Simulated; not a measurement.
# Hf2Bi2, a composed functional: a self-consistent calculation at fixed positions

Program: an electronic-structure code (development build), plane waves with its own PAW datasets. The cell is a known structure type with other elements put in, at an estimated volume. It was generated, and needn't be a real material.

## Input

Lengths are in Å, energies in eV and positions fractional. Keys for the starting density, mixing and convergence are left out.

```yaml
crystal:
  lattice:
    - [4.54311, 0.0, 0.0]
    - [-2.271555, 3.93445, 0.0]
    - [0.0, 0.0, 6.466008]
  atoms:
    - { symbol: Hf, position: [0.0, 0.0, 0.0] }
    - { symbol: Hf, position: [0.0, 0.0, 0.5] }
    - { symbol: Bi, position: [0.33333, 0.66667, 0.25] }
    - { symbol: Bi, position: [0.66666, 0.33333, 0.75] }
kpoints:
  mp_grid: { grid: [3, 3, 2], shift: [0, 0, 0] }
magnetization:
  spin_polarized: false
scf:
  occupations: { method: fermi_dirac }
hamiltonian:
  pseudopotentials: { kind: paw }
  xc:
    exchange: pbe
    correlation: pbe
    exx: { coeff: 0.498, omega: 0.268 }
basis:
  ecutwfc: 420
```

## Result

The hybrid ran on the mesh above. Its free energy and density were then corrected to a 5×5×3 mesh, by adding the change that a PBE run showed between the two meshes.

- Free energy: -56253.1902 eV per cell, -14063.2975 eV per atom (its zero depends on the PAW datasets)
- Valence electrons: 82
- k-points at the start of the run: 6
- Spin: not polarised

Electrons near each atom are the smooth valence density's integral over a sphere (radii in Å: Hf 1.40, Bi 1.40). The spheres may overlap, only waves up to 11 Å⁻¹ are summed, and the values aren't ionic charges.

| Atom | Electrons |
|---|---|
| Hf 1 | 23.67 |
| Hf 2 | 23.67 |
| Bi 3 | 13.06 |
| Bi 4 | 13.06 |

Long-wave Fourier components of the smooth valence density, as its integral over the cell times exp(-iG·r), in electrons:

| h k l | d, Å | Re | Im |
|---|---|---|---|
| 1 0 0 | 3.934 | 30.0 | 0.00 |
| 1 -1 0 | 3.934 | 30.0 | 0.00 |
| 0 1 0 | 3.934 | 30.0 | 0.00 |
| 1 0 1 | 3.361 | -15.4 | 0.00 |
| 1 0 -1 | 3.361 | 15.4 | 0.00 |
| 1 -1 1 | 3.361 | 15.4 | 0.00 |
| 1 -1 -1 | 3.361 | -15.4 | 0.00 |
| 0 1 1 | 3.361 | 15.4 | 0.00 |
| 0 1 -1 | 3.361 | -15.4 | 0.00 |
| 0 0 2 | 3.233 | 18.5 | 0.00 |
| 1 0 2 | 2.498 | 36.2 | 0.00 |
| 1 0 -2 | 2.498 | 36.2 | 0.00 |
| 1 -1 2 | 2.498 | 36.2 | 0.00 |
| 1 -1 -2 | 2.498 | 36.2 | 0.00 |

This state isn't known to be the ground state.
